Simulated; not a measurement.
# Sn4O4, r2SCAN: a self-consistent calculation at fixed positions

Program: an electronic-structure code (development build), plane waves with its own PAW datasets. The cell is a known structure type with other elements put in, at an estimated volume, with no exact symmetry. It was generated, and needn't be a real material.

## Input

Lengths are in Å, energies in eV and positions fractional. Keys for the starting density, mixing and convergence are left out.

```yaml
crystal:
  lattice:
    - [2.43026636, 2.80024332, 0.01521828]
    - [2.46329613, -2.82911554, 0.00628747]
    - [-0.04782889, -0.01736224, -10.90254513]
  atoms:
    - { symbol: Sn, position: [0.019661, 0.016, 0.9803] }
    - { symbol: Sn, position: [0.040263, 0.95791, 0.494129] }
    - { symbol: Sn, position: [0.502146, 0.531558, 0.740535] }
    - { symbol: Sn, position: [0.568288, 0.450853, 0.234158] }
    - { symbol: O, position: [0.434359, 0.965474, 0.643006] }
    - { symbol: O, position: [0.627721, 0.099257, 0.121329] }
    - { symbol: O, position: [0.055623, 0.527549, 0.635303] }
    - { symbol: O, position: [0.911138, 0.445238, 0.123445] }
kpoints:
  mp_grid: { grid: [5, 5, 2], shift: [0.5, 0.0, 0.5] }
magnetization:
  spin_polarized: false
scf:
  occupations: { method: fermi_dirac, width: 0.0485 }
  lower_state_search: "off"
hamiltonian:
  pseudopotentials: { kind: paw }
  xc: r2scan
basis:
  ecutwfc: 500
```

## Result

- Free energy: -26418.8778 eV per cell, -3302.3597 eV per atom (its zero depends on the PAW datasets)
- Energy extrapolated to zero smearing: -26418.8710 eV per cell
- Valence electrons: 80
- k-points at the start of the run: 25
- Spin: not polarised

Electrons near each atom are the smooth valence density's integral over a sphere (radii in Å: Sn 1.40, O 0.95). The spheres may overlap, only waves up to 11 Å⁻¹ are summed, and the values aren't ionic charges.

| Atom | Electrons |
|---|---|
| Sn 1 | 12.06 |
| Sn 2 | 12.03 |
| Sn 3 | 12.40 |
| Sn 4 | 13.11 |
| O 5 | 5.73 |
| O 6 | 5.85 |
| O 7 | 5.72 |
| O 8 | 5.89 |

Long-wave Fourier components of the smooth valence density, as its integral over the cell times exp(-iG·r), in electrons:

| h k l | d, Å | Re | Im |
|---|---|---|---|
| 0 0 1 | 10.902 | 1.30 | 2.10 |
| 0 0 2 | 5.451 | -1.77 | -21.6 |
| 0 1 0 | 3.715 | -0.49 | -2.05 |
| 1 0 0 | 3.672 | 1.25 | 2.90 |
| 0 0 3 | 3.634 | 0.47 | -0.17 |
| 0 1 -1 | 3.521 | 8.36 | -9.07 |
| 0 1 1 | 3.511 | -9.12 | -6.82 |
| 1 0 -1 | 3.489 | -10.4 | 8.66 |
| 1 0 1 | 3.470 | 10.6 | 7.42 |
| 0 1 -2 | 3.076 | 34.1 | -3.99 |
| 0 1 2 | 3.063 | 28.7 | 7.40 |
| 1 0 -2 | 3.058 | 28.5 | -9.77 |
| 1 0 2 | 3.033 | 34.9 | -1.62 |
| 1 -1 0 | 2.814 | 10.7 | -7.96 |

This state isn't known to be the ground state.
